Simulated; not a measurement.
# Lu4Ru4Si8, a composed functional: a self-consistent calculation at fixed positions

Program: an electronic-structure code (development build), plane waves with its own PAW datasets. The cell is a known structure type with other elements put in, then strained and with its atoms displaced. It was generated, and needn't be a real material.

## Input

Lengths are in Å, energies in eV and positions fractional. Keys for the starting density, mixing and convergence are left out.

```yaml
crystal:
  lattice:
    - [6.342545, 0.067616, 0.044574]
    - [0.060865, 5.696619, -0.036522]
    - [0.048218, -0.043891, 7.182481]
  atoms:
    - { symbol: Lu, position: [0.009001, 0.245006, 0.163797] }
    - { symbol: Lu, position: [0.521995, 0.765251, 0.653428] }
    - { symbol: Lu, position: [0.508574, 0.267718, 0.344322] }
    - { symbol: Lu, position: [0.964565, 0.75866, 0.834348] }
    - { symbol: Ru, position: [0.147019, 0.246668, 0.695522] }
    - { symbol: Ru, position: [0.324338, 0.730678, 0.186224] }
    - { symbol: Ru, position: [0.672131, 0.278941, 0.790689] }
    - { symbol: Ru, position: [0.822109, 0.729409, 0.313494] }
    - { symbol: Si, position: [0.37108, 0.106744, 0.980742] }
    - { symbol: Si, position: [0.12036, 0.903191, 0.455976] }
    - { symbol: Si, position: [0.916751, 0.408017, 0.551689] }
    - { symbol: Si, position: [0.615926, 0.626322, 0.015857] }
    - { symbol: Si, position: [0.601156, 0.936013, 0.061436] }
    - { symbol: Si, position: [0.839351, 0.097417, 0.571713] }
    - { symbol: Si, position: [0.136734, 0.546642, 0.48605] }
    - { symbol: Si, position: [0.350119, 0.439736, 0.963507] }
kpoints:
  mp_grid: { grid: [3, 3, 3], shift: [0.0, 0.0, 0.5] }
magnetization:
  spin_polarized: false
scf:
  occupations: { method: gaussian, width: 0.1374 }
  lower_state_search: "off"
hamiltonian:
  pseudopotentials: { kind: paw }
  xc: { exchange: r2scan, correlation: pbe }
basis:
  ecutwfc: 500
```

## Result

- Free energy: -87628.9366 eV per cell, -5476.8085 eV per atom (its zero depends on the PAW datasets)
- Energy extrapolated to zero smearing: -87628.8999 eV per cell
- Valence electrons: 196
- k-points at the start of the run: 14
- Spin: not polarised

Electrons near each atom are the smooth valence density's integral over a sphere (radii in Å: Lu 1.40, Ru 1.40, Si 1.40). The spheres may overlap, only waves up to 11 Å⁻¹ are summed, and the values aren't ionic charges.

| Atom | Electrons |
|---|---|
| Lu 1 | 22.86 |
| Lu 2 | 22.89 |
| Lu 3 | 22.88 |
| Lu 4 | 22.95 |
| Ru 5 | 15.76 |
| Ru 6 | 15.55 |
| Ru 7 | 15.50 |
| Ru 8 | 15.22 |
| Si 9 | 4.65 |
| Si 10 | 4.18 |
| Si 11 | 5.73 |
| Si 12 | 4.83 |
| Si 13 | 4.92 |
| Si 14 | 4.92 |
| Si 15 | 4.87 |
| Si 16 | 4.60 |

Long-wave Fourier components of the smooth valence density, as its integral over the cell times exp(-iG·r), in electrons:

| h k l | d, Å | Re | Im |
|---|---|---|---|
| 0 0 1 | 7.181 | -3.42 | 1.81 |
| 1 0 0 | 6.341 | 1.24 | 8.26 |
| 0 1 0 | 5.695 | -4.41 | -0.41 |
| 1 0 1 | 4.787 | 14.4 | -0.83 |
| 1 0 -1 | 4.721 | 31.0 | -6.28 |
| 0 1 -1 | 4.490 | 20.7 | -2.43 |
| 0 1 1 | 4.435 | -18.6 | 5.25 |
| 1 1 0 | 4.283 | -4.78 | -3.47 |
| 1 -1 0 | 4.193 | 8.63 | 2.70 |
| 1 1 -1 | 3.679 | 7.17 | 5.51 |
| 1 1 1 | 3.678 | 9.73 | -6.22 |
| 1 -1 1 | 3.650 | -4.41 | 3.58 |
| 1 -1 -1 | 3.592 | -5.81 | -1.89 |
| 0 0 2 | 3.591 | -54.0 | -3.75 |

This state isn't known to be the ground state.
